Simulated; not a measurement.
# O2Br2Bi2, r2SCAN: a self-consistent calculation at fixed positions

Program: an electronic-structure code (development build), plane waves with its own PAW datasets. The cell is strained, with displaced atoms. It was generated, and needn't be a real material.

## Input

Lengths are in Å, energies in eV and positions fractional. Keys for the starting density, mixing and convergence are left out.

```yaml
crystal:
  lattice:
    - [3.946501, 0.00372, 0.021245]
    - [0.00372, 3.958078, -0.016723]
    - [0.043822, -0.034494, 8.218727]
  atoms:
    - { symbol: O, position: [0.001547, 0.984197, 0.00623] }
    - { symbol: O, position: [0.51133, 0.514807, 0.997888] }
    - { symbol: Br, position: [0.005361, 0.490268, 0.649888] }
    - { symbol: Br, position: [0.486109, 0.002986, 0.359366] }
    - { symbol: Bi, position: [0.015979, 0.492302, 0.144555] }
    - { symbol: Bi, position: [0.499744, 0.985467, 0.851887] }
kpoints:
  mp_grid: { grid: [5, 5, 3], shift: [0.0, 0.5, 0.0] }
magnetization:
  spin_polarized: false
scf:
  occupations: { method: fermi_dirac, width: 0.0295 }
  lower_state_search: "off"
hamiltonian:
  pseudopotentials: { kind: paw }
  xc: r2scan
basis:
  ecutwfc: 500
```

## Result

- Free energy: -31547.0402 eV per cell, -5257.8400 eV per atom (its zero depends on the PAW datasets)
- Energy extrapolated to zero smearing: -31547.0402 eV per cell
- Valence electrons: 56
- k-points at the start of the run: 38
- Spin: not polarised

Electrons near each atom are the smooth valence density's integral over a sphere (radii in Å: O 0.95, Br 1.40, Bi 1.40). The spheres may overlap, only waves up to 11 Å⁻¹ are summed, and the values aren't ionic charges.

| Atom | Electrons |
|---|---|
| O 1 | 5.70 |
| O 2 | 5.71 |
| Br 3 | 6.07 |
| Br 4 | 6.07 |
| Bi 5 | 12.59 |
| Bi 6 | 12.57 |

Long-wave Fourier components of the smooth valence density, as its integral over the cell times exp(-iG·r), in electrons:

| h k l | d, Å | Re | Im |
|---|---|---|---|
| 0 0 1 | 8.218 | 20.1 | 0.23 |
| 0 0 2 | 4.109 | 2.69 | -0.23 |
| 0 1 0 | 3.958 | -0.02 | 1.06 |
| 1 0 0 | 3.946 | -0.03 | -1.19 |
| 0 1 -1 | 3.578 | 0.49 | -6.89 |
| 1 0 1 | 3.572 | -0.55 | -8.75 |
| 0 1 1 | 3.554 | -1.22 | 9.56 |
| 1 0 -1 | 3.543 | 1.18 | 8.76 |
| 0 1 -2 | 2.863 | 1.03 | -18.1 |
| 1 0 2 | 2.862 | -0.55 | -19.3 |
| 0 1 2 | 2.839 | -1.08 | 19.5 |
| 1 0 -2 | 2.831 | 0.60 | 20.0 |
| 1 1 0 | 2.797 | -10.9 | -0.85 |
| 1 -1 0 | 2.792 | -10.7 | 1.30 |

This state isn't known to be the ground state.
